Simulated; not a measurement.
# RuBr2, LDA: a self-consistent calculation at fixed positions

Program: an electronic-structure code (development build), plane waves with its own PAW datasets. The system is an isolated atom, molecule or cluster in a periodic box.

## Input

Lengths are in Å, energies in eV and positions fractional. Keys for the starting density, mixing and convergence are left out.

```yaml
crystal:
  lattice:
    - [11.669988, 0.0, 0.0]
    - [0.0, 11.669988, 0.0]
    - [0.0, 0.0, 11.669988]
  atoms:
    - { symbol: Ru, position: [0.5, 0.5, 0.5], spin: 2 }
    - { symbol: Br, position: [0.672568809, 0.5, 0.61971625] }
    - { symbol: Br, position: [0.327431191, 0.5, 0.61971625] }
kpoints:
  mp_grid: { grid: [1, 1, 1], shift: [0.0, 0.0, 0.0] }
magnetization:
  spin_polarized: true
scf:
  occupations: { method: cold, width: 0.0288 }
hamiltonian:
  pseudopotentials: { kind: paw }
  xc: lda
basis:
  ecutwfc: 420
```

## Result

- Free energy: -11141.2005 eV per cell, -3713.7335 eV per atom (its zero depends on the PAW datasets)
- Energy extrapolated to zero smearing: -11141.2005 eV per cell
- Valence electrons: 30
- k-points at the start of the run: 1
- Spin: collinear
- Total spin moment of the cell: about 4.0 μB

Electrons near each atom are the smooth valence density's integral over a sphere (radii in Å: Ru 1.40, Br 1.40). The spheres may overlap, only waves up to 11 Å⁻¹ are summed, and the values aren't ionic charges. The spin moments are the program's own, from other spheres that don't overlap.

| Atom | Electrons | Spin moment, μB |
|---|---|---|
| Ru 1 | 14.59 | 2.53 |
| Br 2 | 6.00 | 0.23 |
| Br 3 | 6.00 | 0.23 |

Long-wave Fourier components of the smooth valence density, as its integral over the cell times exp(-iG·r), in electrons:

| h k l | d, Å | Re | Im |
|---|---|---|---|
| 0 0 1 | 11.670 | -25.0 | 9.25 |
| 0 1 0 | 11.670 | -28.5 | 0.00 |
| 1 0 0 | 11.670 | -21.4 | 0.00 |
| 0 1 1 | 8.252 | 23.8 | -8.68 |
| 0 1 -1 | 8.252 | 23.8 | 8.68 |
| 1 0 1 | 8.252 | 18.9 | -4.17 |
| 1 0 -1 | 8.252 | 18.9 | 4.17 |
| 1 1 0 | 8.252 | 20.5 | 0.00 |
| 1 -1 0 | 8.252 | 20.5 | 0.00 |
| 1 1 1 | 6.738 | -18.1 | 3.91 |
| 1 1 -1 | 6.738 | -18.1 | -3.91 |
| 1 -1 1 | 6.738 | -18.1 | 3.91 |
| 1 -1 -1 | 6.738 | -18.1 | -3.91 |
| 0 0 2 | 5.835 | 14.5 | -11.3 |

This state isn't known to be the ground state.
